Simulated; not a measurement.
# CB, r2SCAN: a self-consistent calculation at fixed positions

Program: an electronic-structure code (development build), plane waves with its own PAW datasets. The system is an isolated atom, molecule or cluster in a periodic box.

## Input

Lengths are in Å, energies in eV and positions fractional. Keys for the starting density, mixing and convergence are left out.

```yaml
crystal:
  lattice:
    - [12.450596, 0.0, 0.0]
    - [0.0, 12.130731, 0.0]
    - [0.0, 0.0, 11.5631]
  atoms:
    - { symbol: C, position: [0.797302, 0.296518, 0.490862] }
    - { symbol: B, position: [0.693729, 0.256358, 0.397519] }
kpoints:
  mp_grid: { grid: [1, 1, 1], shift: [0.0, 0.0, 0.0] }
magnetization:
  spin_polarized: false
scf:
  occupations: { method: fermi_dirac, width: 0.0467 }
  lower_state_search: "off"
hamiltonian:
  pseudopotentials: { kind: paw }
  xc: r2scan
basis:
  ecutwfc: 500
```

## Result

- Free energy: -396.6049 eV per cell, -198.3025 eV per atom (its zero depends on the PAW datasets)
- Energy extrapolated to zero smearing: -396.5083 eV per cell
- Valence electrons: 7
- k-points at the start of the run: 1
- Spin: not polarised

Electrons near each atom are the smooth valence density's integral over a sphere (radii in Å: C 1.06, B 1.15). The spheres may overlap, only waves up to 11 Å⁻¹ are summed, and the values aren't ionic charges.

| Atom | Electrons |
|---|---|
| C 1 | 3.12 |
| B 2 | 2.15 |

Long-wave Fourier components of the smooth valence density, as its integral over the cell times exp(-iG·r), in electrons:

| h k l | d, Å | Re | Im |
|---|---|---|---|
| 1 0 0 | 12.451 | 0.21 | 6.32 |
| 0 1 0 | 12.131 | -1.24 | -6.49 |
| 0 0 1 | 11.563 | -6.07 | -1.85 |
| 1 1 0 | 8.689 | 5.57 | -1.31 |
| 1 -1 0 | 8.689 | -6.15 | -0.97 |
| 1 0 1 | 8.473 | 1.24 | -5.01 |
| 1 0 -1 | 8.473 | -2.04 | -5.98 |
| 0 1 1 | 8.370 | -0.57 | 5.73 |
| 0 1 -1 | 8.370 | 2.90 | 5.50 |
| 1 1 1 | 6.946 | -4.46 | -0.12 |
| 1 1 -1 | 6.946 | -5.16 | 2.96 |
| 1 -1 1 | 6.946 | 4.81 | 2.26 |
| 1 -1 -1 | 6.946 | 5.94 | -0.82 |
| 2 0 0 | 6.225 | -4.62 | 0.47 |

This state isn't known to be the ground state.
